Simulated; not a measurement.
# SbF6K2, r2SCAN: a self-consistent calculation at fixed positions

Program: an electronic-structure code (development build), plane waves with its own PAW datasets. The cell is a slab in vacuum. It was generated, and needn't be a real material.

## Input

Lengths are in Å, energies in eV and positions fractional. Keys for the starting density, mixing and convergence are left out.

```yaml
crystal:
  lattice:
    - [6.080813, 0.0, 0.0]
    - [3.033525, 5.170097, 0.0]
    - [0.0, 0.0, 19.667002]
  atoms:
    - { symbol: Sb, position: [0.139433, 0.17972, 0.51004398] }
    - { symbol: F, position: [0.28961, 0.335825, 0.44197264] }
    - { symbol: F, position: [0.958245, 0.506404, 0.55743387] }
    - { symbol: F, position: [0.995367, 0.01198, 0.56589162] }
    - { symbol: F, position: [0.304194, 0.876077, 0.43219602] }
    - { symbol: F, position: [0.465566, 0.030128, 0.56780398] }
    - { symbol: F, position: [0.857676, 0.312356, 0.43666125] }
    - { symbol: K, position: [0.498924, 0.502521, 0.55535437] }
    - { symbol: K, position: [0.842392, 0.848767, 0.4417957] }
kpoints:
  mp_grid: { grid: [4, 4, 1], shift: [0.0, 0.5, 0.0] }
magnetization:
  spin_polarized: false
scf:
  occupations: { method: fermi_dirac, width: 0.0387 }
  lower_state_search: "off"
hamiltonian:
  pseudopotentials: { kind: paw }
  xc: r2scan
efield:
  axis: 3
  dipole_correction: true
basis:
  ecutwfc: 500
```

## Result

- Free energy: -14448.0549 eV per cell, -1605.3394 eV per atom (its zero depends on the PAW datasets)
- Energy extrapolated to zero smearing: -14448.0400 eV per cell
- Valence electrons: 75
- k-points at the start of the run: 8
- Spin: not polarised

Electrons near each atom are the smooth valence density's integral over a sphere (radii in Å: Sb 1.40, F 0.96, K 1.40). The spheres may overlap, only waves up to 11 Å⁻¹ are summed, and the values aren't ionic charges.

| Atom | Electrons |
|---|---|
| Sb 1 | 13.41 |
| F 2 | 6.70 |
| F 3 | 6.76 |
| F 4 | 6.74 |
| F 5 | 6.67 |
| F 6 | 6.70 |
| F 7 | 6.71 |
| K 8 | 7.79 |
| K 9 | 7.79 |

Long-wave Fourier components of the smooth valence density, as its integral over the cell times exp(-iG·r), in electrons:

| h k l | d, Å | Re | Im |
|---|---|---|---|
| 0 0 1 | 19.667 | -69.8 | 0.79 |
| 0 0 2 | 9.834 | 55.3 | -1.52 |
| 0 0 3 | 6.556 | -34.6 | 2.15 |
| 1 0 0 | 5.245 | 11.2 | -10.3 |
| 1 1 0 | 5.239 | -5.60 | -13.3 |
| 0 1 0 | 5.170 | 7.42 | -13.4 |
| 1 0 1 | 5.068 | -11.2 | 8.91 |
| 1 0 -1 | 5.068 | -10.4 | 11.1 |
| 1 1 1 | 5.062 | 6.14 | 12.6 |
| 1 1 -1 | 5.062 | 4.94 | 13.0 |
| 0 1 1 | 5.000 | -6.02 | 12.9 |
| 0 1 -1 | 5.000 | -7.52 | 13.2 |
| 0 0 4 | 4.917 | 12.2 | -2.65 |
| 1 0 2 | 4.628 | 10.4 | -7.26 |

This state isn't known to be the ground state.
